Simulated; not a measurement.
# Mg3F12K4, r2SCAN: a self-consistent calculation at fixed positions

Program: an electronic-structure code (development build), plane waves with its own PAW datasets. The cell is a crystal's, with a point defect. It was generated, and needn't be a real material.

## Input

Lengths are in Å, energies in eV and positions fractional. Keys for the starting density, mixing and convergence are left out.

```yaml
crystal:
  lattice:
    - [4.04101767, 4.04101767, 0.0]
    - [-4.04101767, 4.04101767, 0.0]
    - [0.0, 0.0, 8.08203534]
  atoms:
    - { symbol: Mg, position: [0.0, 0.0, 0.5] }
    - { symbol: Mg, position: [0.5, 0.5, 0.0] }
    - { symbol: Mg, position: [0.5, 0.5, 0.5] }
    - { symbol: F, position: [0.25, 0.75, 0.0], spin: 0.3333 }
    - { symbol: F, position: [0.25, 0.75, 0.5] }
    - { symbol: F, position: [0.75, 0.25, 0.0], spin: 0.3333 }
    - { symbol: F, position: [0.75, 0.25, 0.5] }
    - { symbol: F, position: [0.25, 0.25, 0.0], spin: 0.3333 }
    - { symbol: F, position: [0.25, 0.25, 0.5] }
    - { symbol: F, position: [0.75, 0.75, 0.0], spin: 0.3333 }
    - { symbol: F, position: [0.75, 0.75, 0.5] }
    - { symbol: F, position: [0.0, 0.0, 0.25], spin: 0.3333 }
    - { symbol: F, position: [0.0, 0.0, 0.75], spin: 0.3333 }
    - { symbol: F, position: [0.5, 0.5, 0.25] }
    - { symbol: F, position: [0.5, 0.5, 0.75] }
    - { symbol: K, position: [0.5, 0.0, 0.25] }
    - { symbol: K, position: [0.5, 0.0, 0.75] }
    - { symbol: K, position: [0.0, 0.5, 0.25] }
    - { symbol: K, position: [0.0, 0.5, 0.75] }
kpoints:
  mp_grid: { grid: [3, 3, 3], shift: [0.5, 0.5, 0.0] }
magnetization:
  spin_polarized: true
scf:
  occupations: { method: fermi_dirac }
hamiltonian:
  pseudopotentials: { kind: paw }
  xc: r2scan
basis:
  ecutwfc: 500
```

## Result

- Free energy: -21688.8529 eV per cell, -1141.5186 eV per atom (its zero depends on the PAW datasets)
- Energy extrapolated to zero smearing: -21688.6731 eV per cell
- Valence electrons: 150
- k-points at the start of the run: 6
- Spin: collinear
- Total spin moment of the cell: about 1.9 μB

Electrons near each atom are the smooth valence density's integral over a sphere (radii in Å: Mg 1.40, F 0.96, K 1.40). The spheres may overlap, only waves up to 11 Å⁻¹ are summed, and the values aren't ionic charges. The spin moments are the program's own, from other spheres that don't overlap.

| Atom | Electrons | Spin moment, μB |
|---|---|---|
| Mg 1 | 9.70 | 0.00 |
| Mg 2 | 9.72 | 0.00 |
| Mg 3 | 9.68 | 0.00 |
| F 4 | 6.60 | 0.31 |
| F 5 | 6.76 | 0.02 |
| F 6 | 6.60 | 0.31 |
| F 7 | 6.76 | 0.02 |
| F 8 | 6.60 | 0.31 |
| F 9 | 6.76 | 0.02 |
| F 10 | 6.60 | 0.31 |
| F 11 | 6.76 | 0.02 |
| F 12 | 6.62 | 0.28 |
| F 13 | 6.62 | 0.28 |
| F 14 | 6.76 | 0.02 |
| F 15 | 6.76 | 0.02 |
| K 16 | 7.83 | 0.00 |
| K 17 | 7.83 | 0.00 |
| K 18 | 7.83 | 0.00 |
| K 19 | 7.83 | 0.00 |

Long-wave Fourier components of the smooth valence density, as its integral over the cell times exp(-iG·r), in electrons:

| h k l | d, Å | Re | Im |
|---|---|---|---|
| 0 0 1 | 8.082 | -9.23 | 0.00 |
| 0 1 0 | 5.715 | -8.61 | 0.00 |
| 1 0 0 | 5.715 | -8.61 | 0.00 |
| 0 1 1 | 4.666 | -8.16 | 0.00 |
| 0 1 -1 | 4.666 | -8.16 | 0.00 |
| 1 0 1 | 4.666 | -8.16 | 0.00 |
| 1 0 -1 | 4.666 | -8.16 | 0.00 |
| 0 0 2 | 4.041 | 23.3 | 0.00 |
| 1 1 0 | 4.041 | 23.5 | 0.00 |
| 1 -1 0 | 4.041 | 23.5 | 0.00 |
| 1 1 1 | 3.614 | -7.47 | 0.00 |
| 1 1 -1 | 3.614 | -7.47 | 0.00 |
| 1 -1 1 | 3.614 | -7.47 | 0.00 |
| 1 -1 -1 | 3.614 | -7.47 | 0.00 |

This state isn't known to be the ground state.
